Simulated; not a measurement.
# Li4Si2Zr, PBE: a self-consistent calculation at fixed positions

Program: an electronic-structure code (development build), plane waves with its own PAW datasets. The cell is a known structure type with other elements put in, then strained and with its atoms displaced. It was generated, and needn't be a real material.

## Input

Lengths are in Å, energies in eV and positions fractional. Keys for the starting density, mixing and convergence are left out.

```yaml
crystal:
  lattice:
    - [4.473131, -0.004456, 0.186935]
    - [-2.240425, 3.927275, 0.021341]
    - [-1.997878, 1.48076, 5.9112]
  atoms:
    - { symbol: Li, position: [0.799117, 0.211567, 0.369346] }
    - { symbol: Li, position: [0.191941, 0.767221, 0.654957] }
    - { symbol: Li, position: [0.947764, 0.102907, 0.782851] }
    - { symbol: Li, position: [0.09488, 0.941945, 0.215218] }
    - { symbol: Si, position: [0.656816, 0.362843, 0.926515] }
    - { symbol: Si, position: [0.369359, 0.637305, 0.089027] }
    - { symbol: Zr, position: [0.502985, 0.504534, 0.500125] }
kpoints:
  mp_grid: { grid: [5, 5, 3], shift: [0.0, 0.0, 0.5] }
magnetization:
  spin_polarized: false
scf:
  occupations: { method: fermi_dirac }
  lower_state_search: "off"
hamiltonian:
  pseudopotentials: { kind: paw }
  xc: pbe
basis:
  ecutwfc: 420
```

## Result

- Free energy: -6272.6908 eV per cell, -896.0987 eV per atom (its zero depends on the PAW datasets)
- Energy extrapolated to zero smearing: -6272.6164 eV per cell
- Valence electrons: 32
- k-points at the start of the run: 38
- Spin: not polarised

Electrons near each atom are the smooth valence density's integral over a sphere (radii in Å: Li 1.40, Si 1.40, Zr 1.40). The spheres may overlap, only waves up to 11 Å⁻¹ are summed, and the values aren't ionic charges.

| Atom | Electrons |
|---|---|
| Li 1 | 3.03 |
| Li 2 | 3.04 |
| Li 3 | 2.92 |
| Li 4 | 2.90 |
| Si 5 | 3.22 |
| Si 6 | 3.29 |
| Zr 7 | 10.23 |

Long-wave Fourier components of the smooth valence density, as its integral over the cell times exp(-iG·r), in electrons:

| h k l | d, Å | Re | Im |
|---|---|---|---|
| 0 0 1 | 5.944 | -6.92 | 0.01 |
| 1 0 0 | 3.861 | -4.65 | -0.16 |
| 0 1 0 | 3.783 | -5.41 | -0.26 |
| 1 -1 -1 | 3.765 | -5.15 | 0.05 |
| 0 1 1 | 3.668 | 5.65 | -0.51 |
| 1 -1 0 | 3.620 | 5.25 | 0.28 |
| 1 0 -1 | 3.426 | 5.02 | -0.87 |
| 1 0 1 | 3.078 | 4.91 | 0.20 |
| 0 0 2 | 2.972 | 2.38 | -0.02 |
| 1 -1 -2 | 2.870 | 5.53 | 0.31 |
| 0 1 -1 | 2.863 | 5.10 | 0.24 |
| 0 1 2 | 2.717 | -3.53 | 0.09 |
| 1 -1 1 | 2.686 | -3.79 | -0.52 |
| 1 0 -2 | 2.501 | -3.58 | 0.91 |

This state isn't known to be the ground state.
